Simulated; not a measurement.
# Yb4Rh4In4, PBE: a self-consistent calculation at fixed positions

Program: an electronic-structure code (development build), plane waves with its own PAW datasets. The cell is strained, with displaced atoms. It was generated, and needn't be a real material.

## Input

Lengths are in Å, energies in eV and positions fractional. Keys for the starting density, mixing and convergence are left out.

```yaml
crystal:
  lattice:
    - [7.083455, 0.09467, -0.213243]
    - [0.056578, 4.082858, 0.075399]
    - [-0.261284, 0.154586, 8.649591]
  atoms:
    - { symbol: Yb, position: [0.051428, 0.299137, 0.814723] }
    - { symbol: Yb, position: [0.425611, 0.731923, 0.315333] }
    - { symbol: Yb, position: [0.558452, 0.221873, 0.673712] }
    - { symbol: Yb, position: [0.990494, 0.734684, 0.223013] }
    - { symbol: Rh, position: [0.718449, 0.227044, 0.392836] }
    - { symbol: Rh, position: [0.687633, 0.743271, 0.873308] }
    - { symbol: Rh, position: [0.212285, 0.230563, 0.135018] }
    - { symbol: Rh, position: [0.265155, 0.807491, 0.635142] }
    - { symbol: In, position: [0.119088, 0.25227, 0.45366] }
    - { symbol: In, position: [0.390563, 0.826116, 0.953696] }
    - { symbol: In, position: [0.642582, 0.287906, 0.031118] }
    - { symbol: In, position: [0.871048, 0.733061, 0.581281] }
kpoints:
  mp_grid: { grid: [3, 5, 2], shift: [0.0, 0.5, 0.5] }
magnetization:
  spin_polarized: false
scf:
  occupations: { method: fermi_dirac }
  lower_state_search: "off"
hamiltonian:
  pseudopotentials: { kind: paw }
  xc: pbe
basis:
  ecutwfc: 420
```

## Result

- Free energy: -103186.0089 eV per cell, -8598.8341 eV per atom (its zero depends on the PAW datasets)
- Energy extrapolated to zero smearing: -103185.7233 eV per cell
- Valence electrons: 216
- k-points at the start of the run: 15
- Spin: not polarised

Electrons near each atom are the smooth valence density's integral over a sphere (radii in Å: Yb 1.40, Rh 1.40, In 1.40). The spheres may overlap, only waves up to 11 Å⁻¹ are summed, and the values aren't ionic charges.

| Atom | Electrons |
|---|---|
| Yb 1 | 22.08 |
| Yb 2 | 22.11 |
| Yb 3 | 22.25 |
| Yb 4 | 22.18 |
| Rh 5 | 16.25 |
| Rh 6 | 16.74 |
| Rh 7 | 16.36 |
| Rh 8 | 16.35 |
| In 9 | 11.77 |
| In 10 | 11.94 |
| In 11 | 11.82 |
| In 12 | 11.69 |

Long-wave Fourier components of the smooth valence density, as its integral over the cell times exp(-iG·r), in electrons:

| h k l | d, Å | Re | Im |
|---|---|---|---|
| 0 0 1 | 8.633 | -6.73 | 2.80 |
| 1 0 0 | 7.072 | -3.91 | -6.48 |
| 1 0 -1 | 5.642 | 11.6 | 6.46 |
| 1 0 1 | 5.314 | -9.86 | -9.88 |
| 0 0 2 | 4.317 | -26.7 | 4.55 |
| 0 1 0 | 4.080 | 2.21 | -0.51 |
| 1 0 -2 | 3.789 | 6.40 | 14.4 |
| 0 1 1 | 3.743 | 17.1 | 2.88 |
| 0 1 -1 | 3.636 | -25.0 | -3.55 |
| 1 0 2 | 3.588 | -28.0 | 6.74 |
| 1 1 0 | 3.579 | -3.47 | -10.7 |
| 2 0 0 | 3.536 | 13.4 | -22.9 |
| 1 -1 0 | 3.490 | -18.0 | -0.46 |
| 2 0 -1 | 3.344 | -20.9 | -8.91 |

This state isn't known to be the ground state.
